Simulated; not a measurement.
# MnCo3, a composed functional: a self-consistent calculation at fixed positions

Program: an electronic-structure code (development build), plane waves with its own PAW datasets. The cell is a known structure type with other elements put in, then strained and with its atoms displaced. It was generated, and needn't be a real material.

## Input

Lengths are in Å, energies in eV and positions fractional. Keys for the starting density, mixing and convergence are left out.

```yaml
crystal:
  lattice:
    - [3.541266, -0.00905, -0.012113]
    - [-0.00905, 3.563585, -0.02402]
    - [-0.012113, -0.02402, 3.58402]
  atoms:
    - { symbol: Mn, position: [0.987913, 0.007207, 0.021303] }
    - { symbol: Co, position: [0.999315, 0.516638, 0.527086] }
    - { symbol: Co, position: [0.476718, 0.989142, 0.512715] }
    - { symbol: Co, position: [0.501766, 0.493822, 0.00385] }
kpoints:
  mp_grid: { grid: [5, 5, 5], shift: [0.5, 0.5, 0.5] }
magnetization:
  spin_polarized: false
scf:
  occupations: { method: fermi_dirac, width: 0.014 }
  lower_state_search: "off"
hamiltonian:
  pseudopotentials: { kind: paw }
  xc: { exchange: rpbe, correlation: lyp }
basis:
  ecutwfc: 420
```

## Result

- Free energy: -19297.3812 eV per cell, -4824.3453 eV per atom (its zero depends on the PAW datasets)
- Energy extrapolated to zero smearing: -19297.3769 eV per cell
- Valence electrons: 66
- k-points at the start of the run: 63
- Spin: not polarised

Electrons near each atom are the smooth valence density's integral over a sphere (radii in Å: Mn 1.40, Co 1.39). The spheres may overlap, only waves up to 11 Å⁻¹ are summed, and the values aren't ionic charges.

| Atom | Electrons |
|---|---|
| Mn 1 | 14.86 |
| Co 2 | 17.00 |
| Co 3 | 17.00 |
| Co 4 | 16.99 |

Long-wave Fourier components of the smooth valence density, as its integral over the cell times exp(-iG·r), in electrons:

| h k l | d, Å | Re | Im |
|---|---|---|---|
| 0 0 1 | 3.584 | -2.06 | 1.55 |
| 0 1 0 | 3.563 | -2.15 | 1.31 |
| 1 0 0 | 3.541 | -2.08 | -0.91 |
| 0 1 -1 | 2.544 | -2.10 | -0.84 |
| 1 0 -1 | 2.528 | -2.51 | 2.36 |
| 1 -1 0 | 2.518 | -2.16 | -1.59 |
| 1 0 1 | 2.510 | -2.06 | 2.51 |
| 0 1 1 | 2.510 | -2.75 | -4.77 |
| 1 1 0 | 2.505 | -1.88 | -0.69 |
| 1 1 -1 | 2.067 | 36.5 | 5.30 |
| 1 -1 1 | 2.065 | 37.1 | -1.44 |
| 1 -1 -1 | 2.056 | 36.2 | 5.90 |
| 1 1 1 | 2.040 | 36.2 | -2.04 |
| 0 0 2 | 1.792 | 31.6 | -6.41 |

This state isn't known to be the ground state.
